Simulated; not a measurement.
# LiRhF6, PBEsol with spin-orbit coupling: a self-consistent calculation at fixed positions

Program: an electronic-structure code (development build), plane waves with its own PAW datasets. The cell matches entry 1531406 of the Crystallography Open Database, at 1.026 times its volume per atom.

## Input

Lengths are in Å, energies in eV and positions fractional. Keys for the starting density, mixing and convergence are left out.

```yaml
crystal:
  lattice:
    - [2.531962, 4.385483, 0.0]
    - [-2.531962, 4.385483, 0.0]
    - [0.0, -2.923655, 4.558982]
  atoms:
    - { symbol: Li, position: [0.5, 0.5, 0.5] }
    - { symbol: Rh, position: [0.0, 0.0, 0.0], spin: 1, spin_axis: [0.0, -0.53983, 0.84178] }
    - { symbol: F, position: [0.2352, 0.8902, 0.7615] }
    - { symbol: F, position: [0.6361, 0.2352, 0.7615] }
    - { symbol: F, position: [0.8902, 0.6361, 0.7615] }
    - { symbol: F, position: [0.7648, 0.1098, 0.2385] }
    - { symbol: F, position: [0.3639, 0.7648, 0.2385] }
    - { symbol: F, position: [0.1098, 0.3639, 0.2385] }
kpoints:
  mp_grid: { grid: [4, 4, 4], shift: [0.0, 0.0, 0.0] }
magnetization:
  noncollinear: true
  spin_orbit: true
scf:
  occupations: { method: gaussian, width: 0.0274 }
hamiltonian:
  pseudopotentials: { kind: paw_fr }
  xc: pbesol
total_charge: -2
basis:
  ecutwfc: 420
```

## Result

- Free energy: -11337.7582 eV per cell, -1417.2198 eV per atom (its zero depends on the PAW datasets)
- Energy extrapolated to zero smearing: -11337.7582 eV per cell
- Valence electrons: 64
- k-points at the start of the run: 36
- Spin: spinor wavefunctions, with every site's spin moment under 0.01 μB

Electrons near each atom are the smooth valence density's integral over a sphere (radii in Å: Li 1.40, Rh 1.40, F 0.96). The spheres may overlap, only waves up to 11 Å⁻¹ are summed, and the values aren't ionic charges.

| Atom | Electrons |
|---|---|
| Li 1 | 3.33 |
| Rh 2 | 17.89 |
| F 3 | 6.80 |
| F 4 | 6.80 |
| F 5 | 6.80 |
| F 6 | 6.80 |
| F 7 | 6.80 |
| F 8 | 6.80 |

Long-wave Fourier components of the smooth valence density, as its integral over the cell times exp(-iG·r), in electrons:

| h k l | d, Å | Re | Im |
|---|---|---|---|
| 0 0 1 | 4.559 | 14.0 | 0.00 |
| 0 1 0 | 4.176 | 13.4 | 0.00 |
| 1 0 0 | 4.176 | 13.4 | 0.00 |
| 1 1 -1 | 4.176 | 13.4 | 0.00 |
| 0 1 -1 | 3.692 | 19.0 | 0.00 |
| 1 0 -1 | 3.692 | 19.0 | 0.00 |
| 1 1 0 | 3.692 | 19.0 | 0.00 |
| 0 1 1 | 2.696 | 7.43 | 0.00 |
| 1 0 1 | 2.696 | 7.43 | 0.00 |
| 1 1 -2 | 2.696 | 7.43 | 0.00 |
| 1 -1 0 | 2.532 | -3.07 | 0.00 |
| 1 2 -1 | 2.532 | -3.07 | 0.00 |
| 2 1 -1 | 2.532 | -3.07 | 0.00 |
| 0 1 -2 | 2.321 | 5.27 | 0.00 |

This state isn't known to be the ground state.
